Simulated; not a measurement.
# P, PBE: a self-consistent calculation at fixed positions

Program: an electronic-structure code (development build), plane waves with its own PAW datasets. The system is an isolated atom, molecule or cluster in a periodic box.

## Input

Lengths are in Å, energies in eV and positions fractional. Keys for the starting density, mixing and convergence are left out.

```yaml
crystal:
  lattice:
    - [7.267747, 0.0, 0.0]
    - [0.0, 7.537851, 0.0]
    - [0.0, 0.0, 7.57434]
  atoms:
    - { symbol: P, position: [0.5, 0.5, 0.5], spin: 3.0 }
kpoints:
  mp_grid: { grid: [1, 1, 1], shift: [0.0, 0.0, 0.0] }
magnetization:
  spin_polarized: true
scf:
  occupations: { method: cold, width: 0.1054 }
hamiltonian:
  pseudopotentials: { kind: paw }
  xc: pbe
basis:
  ecutwfc: 420
```

## Result

- Free energy: -752.1784 eV per cell, -752.1784 eV per atom (its zero depends on the PAW datasets)
- Energy extrapolated to zero smearing: -752.1784 eV per cell
- Valence electrons: 5
- k-points at the start of the run: 1
- Spin: collinear
- Total spin moment of the cell: about 3.0 μB

Electrons near each atom are the smooth valence density's integral over a sphere (radii in Å: P 1.39). The spheres may overlap, only waves up to 11 Å⁻¹ are summed, and the values aren't ionic charges. The spin moments are the program's own, from other spheres that don't overlap.

| Atom | Electrons | Spin moment, μB |
|---|---|---|
| P 1 | 3.73 | 2.99 |

Long-wave Fourier components of the smooth valence density, as its integral over the cell times exp(-iG·r), in electrons:

| h k l | d, Å | Re | Im |
|---|---|---|---|
| 0 0 1 | 7.574 | -4.19 | 0.00 |
| 0 1 0 | 7.538 | -4.18 | 0.00 |
| 1 0 0 | 7.268 | -4.13 | 0.00 |
| 0 1 1 | 5.343 | 3.52 | 0.00 |
| 0 1 -1 | 5.343 | 3.52 | 0.00 |
| 1 0 1 | 5.244 | 3.47 | 0.00 |
| 1 0 -1 | 5.244 | 3.47 | 0.00 |
| 1 1 0 | 5.232 | 3.47 | 0.00 |
| 1 -1 0 | 5.232 | 3.47 | 0.00 |
| 1 1 1 | 4.305 | -2.92 | 0.00 |
| 1 1 -1 | 4.305 | -2.92 | 0.00 |
| 1 -1 1 | 4.305 | -2.92 | 0.00 |
| 1 -1 -1 | 4.305 | -2.92 | 0.00 |
| 0 0 2 | 3.787 | 2.50 | 0.00 |

This state isn't known to be the ground state.
